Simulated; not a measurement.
# O2K4Mn4Bi4, PBE: a self-consistent calculation at fixed positions

Program: an electronic-structure code (development build), plane waves with its own PAW datasets. The cell is a known structure type with other elements put in, at an estimated volume. It was generated, and needn't be a real material.

## Input

Lengths are in Å, energies in eV and positions fractional. Keys for the starting density, mixing and convergence are left out.

```yaml
crystal:
  lattice:
    - [2.434754, 4.217117, 0.0]
    - [-2.434754, 4.217117, 0.0]
    - [0.0, 0.0, 20.375283]
  atoms:
    - { symbol: O, position: [0.3333, 0.3334, 0.75] }
    - { symbol: O, position: [0.6666, 0.6667, 0.25] }
    - { symbol: K, position: [0.0, 0.0, 0.0] }
    - { symbol: K, position: [0.0, 0.0, 0.5] }
    - { symbol: Mn, position: [0.3333, 0.3334, 0.6499] }
    - { symbol: Mn, position: [0.6666, 0.6667, 0.1499] }
    - { symbol: Mn, position: [0.3333, 0.3334, 0.8501] }
    - { symbol: Mn, position: [0.6667, 0.6667, 0.3501] }
    - { symbol: Bi, position: [0.3333, 0.3334, 0.3883] }
    - { symbol: Bi, position: [0.6666, 0.6667, 0.8883] }
    - { symbol: Bi, position: [0.3333, 0.3334, 0.1117] }
    - { symbol: Bi, position: [0.6667, 0.6667, 0.6117] }
    - { symbol: K, position: [0.0, 0.0, 0.25] }
    - { symbol: K, position: [0.0, 0.0, 0.75] }
kpoints:
  mp_grid: { grid: [4, 4, 1], shift: [0.0, 0.0, 0.0] }
magnetization:
  spin_polarized: false
scf:
  occupations: { method: cold, width: 0.0226 }
  lower_state_search: "off"
hamiltonian:
  pseudopotentials: { kind: paw }
  xc: pbe
basis:
  ecutwfc: 420
```

## Result

- Free energy: -72459.6781 eV per cell, -5175.6913 eV per atom (its zero depends on the PAW datasets)
- Energy extrapolated to zero smearing: -72459.6767 eV per cell
- Valence electrons: 168
- k-points at the start of the run: 10
- Spin: not polarised

Electrons near each atom are the smooth valence density's integral over a sphere (radii in Å: O 0.95, K 1.40, Mn 1.40, Bi 1.40). The spheres may overlap, only waves up to 11 Å⁻¹ are summed, and the values aren't ionic charges.

| Atom | Electrons |
|---|---|
| O 1 | 5.49 |
| O 2 | 5.49 |
| K 3 | 7.83 |
| K 4 | 7.83 |
| Mn 5 | 14.11 |
| Mn 6 | 14.11 |
| Mn 7 | 14.11 |
| Mn 8 | 14.11 |
| Bi 9 | 12.85 |
| Bi 10 | 12.85 |
| Bi 11 | 12.85 |
| Bi 12 | 12.85 |
| K 13 | 7.85 |
| K 14 | 7.85 |

Long-wave Fourier components of the smooth valence density, as its integral over the cell times exp(-iG·r), in electrons:

| h k l | d, Å | Re | Im |
|---|---|---|---|
| 0 0 2 | 10.188 | -20.2 | 0.00 |
| 0 0 4 | 5.094 | -47.4 | 0.00 |
| 0 1 0 | 4.217 | -25.1 | 0.02 |
| 1 0 0 | 4.217 | -25.1 | -0.01 |
| 1 1 0 | 4.217 | -25.1 | 0.01 |
| 0 1 1 | 4.130 | 19.5 | -0.01 |
| 0 1 -1 | 4.130 | -19.5 | 0.01 |
| 1 0 1 | 4.130 | 19.5 | 0.00 |
| 1 0 -1 | 4.130 | -19.6 | -0.01 |
| 1 1 1 | 4.130 | -19.5 | 0.00 |
| 1 1 -1 | 4.130 | 19.6 | -0.01 |
| 0 1 2 | 3.897 | 8.96 | 0.00 |
| 0 1 -2 | 3.897 | 8.96 | 0.00 |
| 1 0 2 | 3.897 | 8.96 | 0.00 |

This state isn't known to be the ground state.
